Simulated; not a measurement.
# Ba2I2F2, r2SCAN: a self-consistent calculation at fixed positions

Program: an electronic-structure code (development build), plane waves with its own PAW datasets. The cell is a slab in vacuum. It was generated, and needn't be a real material.

## Input

Lengths are in Å, energies in eV and positions fractional. Keys for the starting density, mixing and convergence are left out.

```yaml
crystal:
  lattice:
    - [4.53272, 0.0, 0.0]
    - [0.110199, -8.088401, 0.0]
    - [0.0, 0.0, 13.579256]
  atoms:
    - { symbol: Ba, position: [0.270571, 0.183863, 0.094559] }
    - { symbol: Ba, position: [0.714736, 0.846461, 0.263743] }
    - { symbol: I, position: [0.254017, 0.653936, 0.087701] }
    - { symbol: I, position: [0.689868, 0.35457, 0.253343] }
    - { symbol: F, position: [0.683521, 0.005716, 0.092593] }
    - { symbol: F, position: [0.220879, 0.964908, 0.27731] }
kpoints:
  mp_grid: { grid: [4, 3, 1], shift: [0.0, 0.5, 0.0] }
magnetization:
  spin_polarized: false
scf:
  occupations: { method: fermi_dirac, width: 0.0208 }
  lower_state_search: "off"
hamiltonian:
  pseudopotentials: { kind: paw }
  xc: r2scan
basis:
  ecutwfc: 500
```

## Result

- Free energy: -28615.3301 eV per cell, -4769.2217 eV per atom (its zero depends on the PAW datasets)
- Energy extrapolated to zero smearing: -28615.3301 eV per cell
- Valence electrons: 68
- k-points at the start of the run: 7
- Spin: not polarised

Electrons near each atom are the smooth valence density's integral over a sphere (radii in Å: Ba 1.40, I 1.40, F 0.96). The spheres may overlap, only waves up to 11 Å⁻¹ are summed, and the values aren't ionic charges.

| Atom | Electrons |
|---|---|
| Ba 1 | 7.34 |
| Ba 2 | 7.33 |
| I 3 | 15.13 |
| I 4 | 15.15 |
| F 5 | 6.72 |
| F 6 | 6.73 |

Long-wave Fourier components of the smooth valence density, as its integral over the cell times exp(-iG·r), in electrons:

| h k l | d, Å | Re | Im |
|---|---|---|---|
| 0 0 1 | 13.579 | 25.4 | -50.5 |
| 0 1 0 | 8.088 | 2.86 | 1.08 |
| 0 1 1 | 6.949 | -2.50 | 2.11 |
| 0 1 -1 | 6.949 | 1.50 | 7.09 |
| 0 0 2 | 6.790 | -16.9 | -22.9 |
| 0 1 2 | 5.200 | 2.58 | 8.73 |
| 0 1 -2 | 5.200 | -4.97 | 6.52 |
| 1 0 0 | 4.532 | -8.72 | -1.52 |
| 0 0 3 | 4.526 | 2.05 | -0.79 |
| 1 0 1 | 4.299 | 1.51 | -3.45 |
| 1 0 -1 | 4.299 | -7.58 | -17.2 |
| 0 2 0 | 4.044 | -1.03 | 3.70 |
| 1 1 0 | 3.977 | 12.9 | 3.92 |
| 0 1 3 | 3.950 | 12.2 | 0.79 |

This state isn't known to be the ground state.
